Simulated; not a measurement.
# ErNi2Si2, a composed functional: a self-consistent calculation at fixed positions

Program: an electronic-structure code (development build), plane waves with its own PAW datasets. The cell is a known structure type with other elements put in, at an estimated volume. It was generated, and needn't be a real material.

## Input

Lengths are in Å, energies in eV and positions fractional. Keys for the starting density, mixing and convergence are left out.

```yaml
crystal:
  lattice:
    - [0.0, 3.79557954, 0.0]
    - [3.79557954, 0.0, 0.0]
    - [1.89778977, 1.89778977, -4.99929311]
  atoms:
    - { symbol: Er, position: [0.0, 0.0, 0.0] }
    - { symbol: Ni, position: [0.75, 0.25, 0.5] }
    - { symbol: Ni, position: [0.25, 0.75, 0.5] }
    - { symbol: Si, position: [0.38, 0.38, 0.24] }
    - { symbol: Si, position: [0.62, 0.62, 0.76] }
kpoints:
  mp_grid: { grid: [5, 5, 4], shift: [0.0, 0.0, 0.5] }
magnetization:
  spin_polarized: false
scf:
  occupations: { method: fermi_dirac, width: 0.1101 }
  lower_state_search: standard
hamiltonian:
  pseudopotentials: { kind: paw }
  xc: { exchange: r2scan, correlation: pbe }
basis:
  ecutwfc: 500
```

## Result

- Free energy: -25066.0071 eV per cell, -5013.2014 eV per atom (its zero depends on the PAW datasets)
- Energy extrapolated to zero smearing: -25065.7610 eV per cell
- Valence electrons: 66
- k-points at the start of the run: 50 (the crystal's symmetry wasn't imposed)
- Spin: not polarised

Electrons near each atom are the smooth valence density's integral over a sphere (radii in Å: Er 1.40, Ni 1.38, Si 1.40). The spheres may overlap, only waves up to 11 Å⁻¹ are summed, and the values aren't ionic charges.

| Atom | Electrons |
|---|---|
| Er 1 | 20.10 |
| Ni 2 | 18.09 |
| Ni 3 | 18.09 |
| Si 4 | 3.85 |
| Si 5 | 3.85 |

Long-wave Fourier components of the smooth valence density, as its integral over the cell times exp(-iG·r), in electrons:

| h k l | d, Å | Re | Im |
|---|---|---|---|
| 0 0 1 | 4.999 | -13.5 | 0.00 |
| 0 1 0 | 3.549 | 13.6 | 0.00 |
| 0 1 1 | 3.549 | 13.6 | 0.00 |
| 1 0 0 | 3.549 | 13.6 | 0.00 |
| 1 0 1 | 3.549 | 13.6 | 0.00 |
| 1 1 1 | 2.684 | -10.9 | 0.00 |
| 1 -1 0 | 2.684 | -10.9 | 0.00 |
| 0 1 2 | 2.504 | 13.4 | 0.00 |
| 0 1 -1 | 2.504 | 13.4 | 0.00 |
| 1 0 2 | 2.504 | 13.4 | 0.00 |
| 1 0 -1 | 2.504 | 13.4 | 0.00 |
| 0 0 2 | 2.500 | 36.1 | 0.00 |
| 1 1 0 | 2.365 | 35.9 | 0.00 |
| 1 1 2 | 2.365 | 35.9 | 0.00 |

This state isn't known to be the ground state.
